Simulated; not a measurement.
# GdPd2Al3, r2SCAN: a self-consistent calculation at fixed positions

Program: an electronic-structure code (development build), plane waves with its own PAW datasets. The cell is a slab in vacuum. It was generated, and needn't be a real material.

## Input

Lengths are in Å, energies in eV and positions fractional. Keys for the starting density, mixing and convergence are left out.

```yaml
crystal:
  lattice:
    - [5.472345, 0.0, 0.0]
    - [-0.022152, -4.299751, 0.0]
    - [0.0, 0.0, 20.98043362]
  atoms:
    - { symbol: Gd, position: [0.708164, 0.006931, 0.52258167] }
    - { symbol: Pd, position: [0.211375, 0.003831, 0.44573095] }
    - { symbol: Pd, position: [0.20195, 0.992992, 0.59486061] }
    - { symbol: Al, position: [0.217064, 0.498748, 0.52493848] }
    - { symbol: Al, position: [0.463771, 0.505234, 0.40513939] }
    - { symbol: Al, position: [0.962159, 0.518493, 0.40986324] }
kpoints:
  mp_grid: { grid: [4, 4, 1], shift: [0.5, 0.5, 0.0] }
magnetization:
  spin_polarized: false
scf:
  occupations: { method: fermi_dirac }
hamiltonian:
  pseudopotentials: { kind: paw }
  xc: r2scan
efield:
  axis: 3
  dipole_correction: true
basis:
  ecutwfc: 500
```

## Result

- Free energy: -24930.7765 eV per cell, -4155.1294 eV per atom (its zero depends on the PAW datasets)
- Energy extrapolated to zero smearing: -24930.6218 eV per cell
- Valence electrons: 63
- k-points at the start of the run: 8
- Spin: not polarised

Electrons near each atom are the smooth valence density's integral over a sphere (radii in Å: Gd 1.40, Pd 1.40, Al 1.40). The spheres may overlap, only waves up to 11 Å⁻¹ are summed, and the values aren't ionic charges.

| Atom | Electrons |
|---|---|
| Gd 1 | 15.73 |
| Pd 2 | 17.36 |
| Pd 3 | 17.18 |
| Al 4 | 2.04 |
| Al 5 | 1.88 |
| Al 6 | 1.93 |

Long-wave Fourier components of the smooth valence density, as its integral over the cell times exp(-iG·r), in electrons:

| h k l | d, Å | Re | Im |
|---|---|---|---|
| 0 0 1 | 20.980 | -56.8 | 3.81 |
| 0 0 2 | 10.490 | 40.8 | -5.89 |
| 0 0 3 | 6.994 | -20.8 | 5.15 |
| 1 0 0 | 5.472 | 5.01 | -17.8 |
| 1 0 1 | 5.295 | -2.38 | 15.3 |
| 1 0 -1 | 5.295 | -5.64 | 13.4 |
| 0 0 4 | 5.245 | 3.38 | -1.71 |
| 1 0 2 | 4.852 | 0.42 | -6.26 |
| 1 0 -2 | 4.852 | 2.36 | -4.21 |
| 1 0 3 | 4.310 | -1.14 | -6.22 |
| 1 0 -3 | 4.310 | 4.94 | -6.14 |
| 0 1 0 | 4.300 | 38.3 | -0.11 |
| 0 1 1 | 4.212 | -35.3 | 6.31 |
| 0 1 -1 | 4.212 | -34.8 | -5.86 |

This state isn't known to be the ground state.
